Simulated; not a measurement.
# Ni2Te4, LDA: a self-consistent calculation at fixed positions

Program: an electronic-structure code (development build), plane waves with its own PAW datasets. The cell is a known structure type with other elements put in, at an estimated volume. It was generated, and needn't be a real material.

## Input

Lengths are in Å, energies in eV and positions fractional. Keys for the starting density, mixing and convergence are left out.

```yaml
crystal:
  lattice:
    - [5.86988571, 0.0, 0.0]
    - [0.0, 6.78125777, 0.0]
    - [0.0, 0.0, 3.35281885]
  atoms:
    - { symbol: Ni, position: [0.0, 0.0, 0.0], spin: 2, spin_axis: [-0.19177, -0.54614, 0.81545] }
    - { symbol: Ni, position: [0.5, 0.5, 0.5], spin: 2, spin_axis: [0.44251, 0.21106, -0.87157] }
    - { symbol: Te, position: [0.1614, 0.3725, 0.0] }
    - { symbol: Te, position: [0.8386, 0.6275, 0.0] }
    - { symbol: Te, position: [0.6614, 0.1275, 0.5] }
    - { symbol: Te, position: [0.3386, 0.8725, 0.5] }
kpoints:
  mp_grid: { grid: [3, 3, 5], shift: [0.5, 0.0, 0.5] }
magnetization:
  noncollinear: true
  spin_orbit: false
scf:
  occupations: { method: gaussian, width: 0.0593 }
hamiltonian:
  pseudopotentials: { kind: paw }
  xc: lda
basis:
  ecutwfc: 420
```

## Result

- Free energy: -38854.7798 eV per cell, -6475.7966 eV per atom (its zero depends on the PAW datasets)
- Energy extrapolated to zero smearing: -38854.7733 eV per cell
- Valence electrons: 100
- k-points at the start of the run: 12
- Spin: spinor wavefunctions, with every site's spin moment under 0.01 μB

Electrons near each atom are the smooth valence density's integral over a sphere (radii in Å: Ni 1.38, Te 1.40). The spheres may overlap, only waves up to 11 Å⁻¹ are summed, and the values aren't ionic charges.

| Atom | Electrons |
|---|---|
| Ni 1 | 17.52 |
| Ni 2 | 17.52 |
| Te 3 | 14.20 |
| Te 4 | 14.20 |
| Te 5 | 14.20 |
| Te 6 | 14.20 |

Long-wave Fourier components of the smooth valence density, as the integral over the cell of the density times exp(-iG·r), in electrons:

| h k l | d, Å | Re | Im |
|---|---|---|---|
| 1 1 0 | 4.438 | 13.5 | 0.00 |
| 1 -1 0 | 4.438 | 13.5 | 0.00 |
| 0 2 0 | 3.391 | 27.5 | 0.00 |
| 0 1 1 | 3.006 | 1.22 | 0.00 |
| 0 1 -1 | 3.006 | 1.22 | 0.00 |
| 1 2 0 | 2.936 | 31.2 | 0.00 |
| 1 -2 0 | 2.936 | -31.2 | 0.00 |
| 2 0 0 | 2.935 | 10.7 | 0.00 |
| 1 0 1 | 2.911 | 46.1 | 0.00 |
| 1 0 -1 | 2.911 | 46.1 | 0.00 |
| 2 1 0 | 2.693 | -22.0 | 0.00 |
| 2 -1 0 | 2.693 | 22.0 | 0.00 |
| 1 1 1 | 2.675 | -20.5 | 0.00 |
| 1 1 -1 | 2.675 | -20.5 | 0.00 |

This state isn't known to be the ground state.
